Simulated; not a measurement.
# CrAs, r2SCAN: a self-consistent calculation at fixed positions

Program: an electronic-structure code (development build), plane waves with its own PAW datasets. The cell is a known structure type with other elements put in, at an estimated volume. It was generated, and needn't be a real material.

## Input

Lengths are in Å, energies in eV and positions fractional. Keys for the starting density, mixing and convergence are left out.

```yaml
crystal:
  lattice:
    - [0.0, 2.73875702, 2.73875702]
    - [2.73875702, 0.0, 2.73875702]
    - [2.73875702, 2.73875702, 0.0]
  atoms:
    - { symbol: Cr, position: [0.0, 0.0, 0.0], spin: 3.0 }
    - { symbol: As, position: [0.25, 0.25, 0.25] }
kpoints:
  mp_grid: { grid: [6, 6, 6], shift: [0.0, 0.0, 0.0] }
magnetization:
  spin_polarized: true
scf:
  occupations: { method: fermi_dirac }
hamiltonian:
  pseudopotentials: { kind: paw }
  xc: r2scan
basis:
  ecutwfc: 500
```

## Result

- Free energy: -8247.2324 eV per cell, -4123.6162 eV per atom (its zero depends on the PAW datasets)
- Energy extrapolated to zero smearing: -8247.2193 eV per cell
- Valence electrons: 29
- k-points at the start of the run: 16
- Spin: collinear
- Total spin moment of the cell: about 3.0 μB

Electrons near each atom are the smooth valence density's integral over a sphere (radii in Å: Cr 1.40, As 1.40). The spheres may overlap, only waves up to 11 Å⁻¹ are summed, and the values aren't ionic charges. The spin moments are the program's own, from other spheres that don't overlap.

| Atom | Electrons | Spin moment, μB |
|---|---|---|
| Cr 1 | 13.41 | 2.93 |
| As 2 | 14.48 | -0.25 |

Long-wave Fourier components of the smooth valence density, as the integral over the cell of the density times exp(-iG·r), in electrons:

| h k l | d, Å | Re | Im |
|---|---|---|---|
| 0 1 0 | 3.162 | 9.66 | -10.5 |
| 1 0 0 | 3.162 | 9.66 | -10.5 |
| 1 1 1 | 3.162 | 9.66 | 10.5 |
| 0 0 1 | 3.162 | 9.66 | -10.5 |
| 0 1 1 | 2.739 | -0.66 | 0.00 |
| 1 0 1 | 2.739 | -0.66 | 0.00 |
| 1 1 0 | 2.739 | -0.66 | 0.00 |
| 1 -1 0 | 1.937 | 13.3 | 0.00 |
| 1 2 1 | 1.937 | 13.3 | 0.00 |
| 2 1 1 | 1.937 | 13.3 | 0.00 |
| 0 1 -1 | 1.937 | 13.3 | 0.00 |
| 1 0 -1 | 1.937 | 13.3 | 0.00 |
| 1 1 2 | 1.937 | 13.3 | 0.00 |
| 0 2 1 | 1.651 | 5.23 | 5.67 |

This state isn't known to be the ground state.
